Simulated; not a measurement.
# Mg6Sb4, PBEsol: a self-consistent calculation at fixed positions

Program: an electronic-structure code (development build), plane waves with its own PAW datasets. The cell is a known structure type with other elements put in, at an estimated volume, with no exact symmetry. It was generated, and needn't be a real material.

## Input

Lengths are in Å, energies in eV and positions fractional. Keys for the starting density, mixing and convergence are left out.

```yaml
crystal:
  lattice:
    - [6.66282647, 3.82013129, -0.02374377]
    - [-2.25742902, 3.88332882, 0.00104566]
    - [-0.01959629, -0.0094049, 7.04618218]
  atoms:
    - { symbol: Mg, position: [0.162663, 0.464554, 0.627694] }
    - { symbol: Mg, position: [0.664886, 0.003587, 0.631443] }
    - { symbol: Mg, position: [0.332173, 0.987232, 0.351992] }
    - { symbol: Mg, position: [0.836571, 0.520317, 0.367079] }
    - { symbol: Sb, position: [0.183469, 0.486433, 0.236956] }
    - { symbol: Sb, position: [0.656444, 0.975259, 0.236085] }
    - { symbol: Sb, position: [0.343323, 0.996365, 0.764622] }
    - { symbol: Sb, position: [0.840501, 0.489696, 0.769835] }
    - { symbol: Mg, position: [0.00149, 0.000852, 0.994327] }
    - { symbol: Mg, position: [0.496361, 0.488466, 0.987219] }
kpoints:
  mp_grid: { grid: [3, 4, 3], shift: [0.5, 0.5, 0.0] }
magnetization:
  spin_polarized: false
scf:
  occupations: { method: methfessel_paxton, width: 0.237 }
  lower_state_search: "off"
hamiltonian:
  pseudopotentials: { kind: paw }
  xc: pbesol
basis:
  ecutwfc: 420
```

## Result

- Free energy: -37107.9442 eV per cell, -3710.7944 eV per atom (its zero depends on the PAW datasets)
- Energy extrapolated to zero smearing: -37107.9458 eV per cell
- Valence electrons: 120
- k-points at the start of the run: 18
- Spin: not polarised

Electrons near each atom are the smooth valence density's integral over a sphere (radii in Å: Mg 1.40, Sb 1.40). The spheres may overlap, only waves up to 11 Å⁻¹ are summed, and the values aren't ionic charges.

| Atom | Electrons |
|---|---|
| Mg 1 | 9.05 |
| Mg 2 | 9.06 |
| Mg 3 | 9.14 |
| Mg 4 | 9.00 |
| Sb 5 | 13.38 |
| Sb 6 | 13.36 |
| Sb 7 | 13.35 |
| Sb 8 | 13.35 |
| Mg 9 | 8.72 |
| Mg 10 | 8.77 |

Long-wave Fourier components of the smooth valence density, as its integral over the cell times exp(-iG·r), in electrons:

| h k l | d, Å | Re | Im |
|---|---|---|---|
| 1 0 0 | 7.680 | -1.93 | -1.36 |
| 0 0 1 | 7.046 | -0.79 | 0.17 |
| 1 0 -1 | 5.208 | 1.22 | -1.69 |
| 1 0 1 | 5.176 | -2.31 | 1.03 |
| 0 1 0 | 4.492 | 0.19 | -0.62 |
| 1 -1 0 | 3.887 | -19.3 | 2.49 |
| 1 1 0 | 3.867 | -25.4 | -1.33 |
| 2 0 0 | 3.840 | -19.4 | 1.81 |
| 0 1 1 | 3.788 | 4.13 | -0.74 |
| 0 1 -1 | 3.787 | -3.57 | 0.10 |
| 0 0 2 | 3.523 | -28.6 | 2.39 |
| 1 -1 -1 | 3.409 | 7.24 | 0.75 |
| 1 -1 1 | 3.399 | 36.2 | -3.77 |
| 1 1 -1 | 3.394 | 9.51 | -1.89 |

This state isn't known to be the ground state.
